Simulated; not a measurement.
# Si2O4H2, a composed functional: a self-consistent calculation at fixed positions

Program: an electronic-structure code (development build), plane waves with its own PAW datasets. The cell is a known structure type with other elements put in, then strained and with its atoms displaced. It was generated, and needn't be a real material.

## Input

Lengths are in Å, energies in eV and positions fractional. Keys for the starting density, mixing and convergence are left out.

```yaml
crystal:
  lattice:
    - [1.503439, 2.514668, 0.01033]
    - [-1.547843, 2.540305, -0.018276]
    - [0.088223, -0.01415, 8.957482]
  atoms:
    - { symbol: Si, position: [0.01026, 0.992747, 0.004157] }
    - { symbol: Si, position: [0.997748, 0.996387, 0.500313] }
    - { symbol: O, position: [0.321776, 0.333462, 0.103564] }
    - { symbol: O, position: [0.696951, 0.645871, 0.617793] }
    - { symbol: O, position: [0.341853, 0.325197, 0.38811] }
    - { symbol: O, position: [0.686108, 0.676868, 0.894466] }
    - { symbol: H, position: [0.350964, 0.30591, 0.255045] }
    - { symbol: H, position: [0.658564, 0.657157, 0.754207] }
kpoints:
  mp_grid: { grid: [7, 7, 2], shift: [0.0, 0.0, 0.0] }
magnetization:
  spin_polarized: false
scf:
  occupations: { method: fermi_dirac }
  lower_state_search: "off"
hamiltonian:
  pseudopotentials: { kind: paw }
  xc:
    exchange: { pbe: { weight: 1.0, kappa: 0.713, mu: 0.1657 } }
    correlation: pbe
basis:
  ecutwfc: 420
```

## Result

- Free energy: -3534.2684 eV per cell, -441.7836 eV per atom (its zero depends on the PAW datasets)
- Energy extrapolated to zero smearing: -3534.2229 eV per cell
- Valence electrons: 34
- k-points at the start of the run: 50
- Spin: not polarised

Electrons near each atom are the smooth valence density's integral over a sphere (radii in Å: Si 1.40, O 0.95, H 0.66). The spheres may overlap, only waves up to 11 Å⁻¹ are summed, and the values aren't ionic charges.

| Atom | Electrons |
|---|---|
| Si 1 | 4.40 |
| Si 2 | 4.04 |
| O 3 | 5.79 |
| O 4 | 5.77 |
| O 5 | 5.79 |
| O 6 | 5.79 |
| H 7 | 0.72 |
| H 8 | 0.74 |

Long-wave Fourier components of the smooth valence density, as its integral over the cell times exp(-iG·r), in electrons:

| h k l | d, Å | Re | Im |
|---|---|---|---|
| 0 0 1 | 8.956 | 0.45 | 0.15 |
| 0 0 2 | 4.478 | 6.77 | -0.06 |
| 0 0 3 | 2.985 | 1.52 | -0.41 |
| 0 1 0 | 2.632 | -7.25 | -0.25 |
| 1 0 0 | 2.592 | -6.09 | 0.49 |
| 0 1 -1 | 2.537 | 9.51 | 0.88 |
| 1 1 0 | 2.527 | -8.20 | 0.36 |
| 0 1 1 | 2.513 | -9.08 | 0.00 |
| 1 0 1 | 2.500 | -9.57 | 0.42 |
| 1 0 -1 | 2.480 | 9.49 | -0.79 |
| 1 1 -1 | 2.434 | -9.29 | 0.41 |
| 1 1 1 | 2.430 | 7.93 | -0.36 |
| 0 1 -2 | 2.287 | -0.20 | -0.96 |
| 1 0 2 | 2.258 | -0.16 | -0.93 |

This state isn't known to be the ground state.
